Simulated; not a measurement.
# B3H6NaSr4, a composed functional: a self-consistent calculation at fixed positions

Program: an electronic-structure code (development build), plane waves with its own PAW datasets. The cell is a known structure type with other elements put in, at an estimated volume, with no exact symmetry. It was generated, and needn't be a real material.

## Input

Lengths are in Å, energies in eV and positions fractional. Keys for the starting density, mixing and convergence are left out.

```yaml
crystal:
  lattice:
    - [-3.76212043, 3.76757357, 3.75327069]
    - [3.77653103, -3.7524959, 3.75260461]
    - [3.7569776, 3.74735307, -3.73819301]
  atoms:
    - { symbol: B, position: [0.037657, 0.519795, 0.511221] }
    - { symbol: B, position: [0.492052, 0.004476, 0.496903] }
    - { symbol: B, position: [0.509828, 0.497409, 0.012005] }
    - { symbol: H, position: [0.027459, 0.336404, 0.347155] }
    - { symbol: H, position: [0.334786, 0.004823, 0.328891] }
    - { symbol: H, position: [0.989346, 0.673081, 0.679473] }
    - { symbol: H, position: [0.687767, 0.998233, 0.678673] }
    - { symbol: H, position: [0.342046, 0.322959, 0.013877] }
    - { symbol: H, position: [0.680361, 0.688529, 0.020493] }
    - { symbol: Na, position: [0.009928, 0.021855, 0.000186] }
    - { symbol: Sr, position: [0.494003, 0.493715, 0.484303] }
    - { symbol: Sr, position: [0.494553, 0.994814, 0.994501] }
    - { symbol: Sr, position: [0.983401, 0.987726, 0.495196] }
    - { symbol: Sr, position: [0.000458, 0.49471, 0.999554] }
kpoints:
  mp_grid: { grid: [4, 4, 4], shift: [0.5, 0.5, 0.5] }
magnetization:
  spin_polarized: false
scf:
  occupations: { method: fermi_dirac }
  lower_state_search: "off"
hamiltonian:
  pseudopotentials: { kind: paw }
  xc: { exchange: b88, correlation: lyp }
basis:
  ecutwfc: 420
```

## Result

- Free energy: -16276.0321 eV per cell, -1162.5737 eV per atom (its zero depends on the PAW datasets)
- Energy extrapolated to zero smearing: -16275.9325 eV per cell
- Valence electrons: 64
- k-points at the start of the run: 32
- Spin: not polarised

Electrons near each atom are the smooth valence density's integral over a sphere (radii in Å: B 1.15, H 0.66, Na 1.40, Sr 1.40). The spheres may overlap, only waves up to 11 Å⁻¹ are summed, and the values aren't ionic charges.

| Atom | Electrons |
|---|---|
| B 1 | 2.66 |
| B 2 | 2.69 |
| B 3 | 2.71 |
| H 4 | 0.75 |
| H 5 | 0.77 |
| H 6 | 0.68 |
| H 7 | 0.67 |
| H 8 | 0.74 |
| H 9 | 0.71 |
| Na 10 | 8.56 |
| Sr 11 | 8.09 |
| Sr 12 | 8.08 |
| Sr 13 | 8.08 |
| Sr 14 | 8.07 |

Long-wave Fourier components of the smooth valence density, as its integral over the cell times exp(-iG·r), in electrons:

| h k l | d, Å | Re | Im |
|---|---|---|---|
| 0 1 0 | 5.327 | 5.50 | -0.55 |
| 1 -1 0 | 5.324 | 5.73 | 0.93 |
| 1 0 0 | 5.321 | 5.38 | -0.79 |
| 0 0 1 | 5.317 | 5.49 | -0.81 |
| 1 0 -1 | 5.307 | 5.60 | -1.20 |
| 0 1 -1 | 5.300 | 5.57 | -2.33 |
| 1 -1 -1 | 3.767 | -8.14 | 1.60 |
| 1 -1 1 | 3.757 | -8.20 | -1.16 |
| 1 1 -1 | 3.753 | -8.19 | -3.14 |
| 0 1 1 | 3.077 | 3.43 | -0.63 |
| 1 -2 0 | 3.076 | 3.44 | 1.22 |
| 1 1 0 | 3.074 | 3.08 | 0.13 |
| 1 0 1 | 3.073 | 3.24 | 0.35 |
| 2 -1 0 | 3.072 | 3.54 | 2.06 |

This state isn't known to be the ground state.
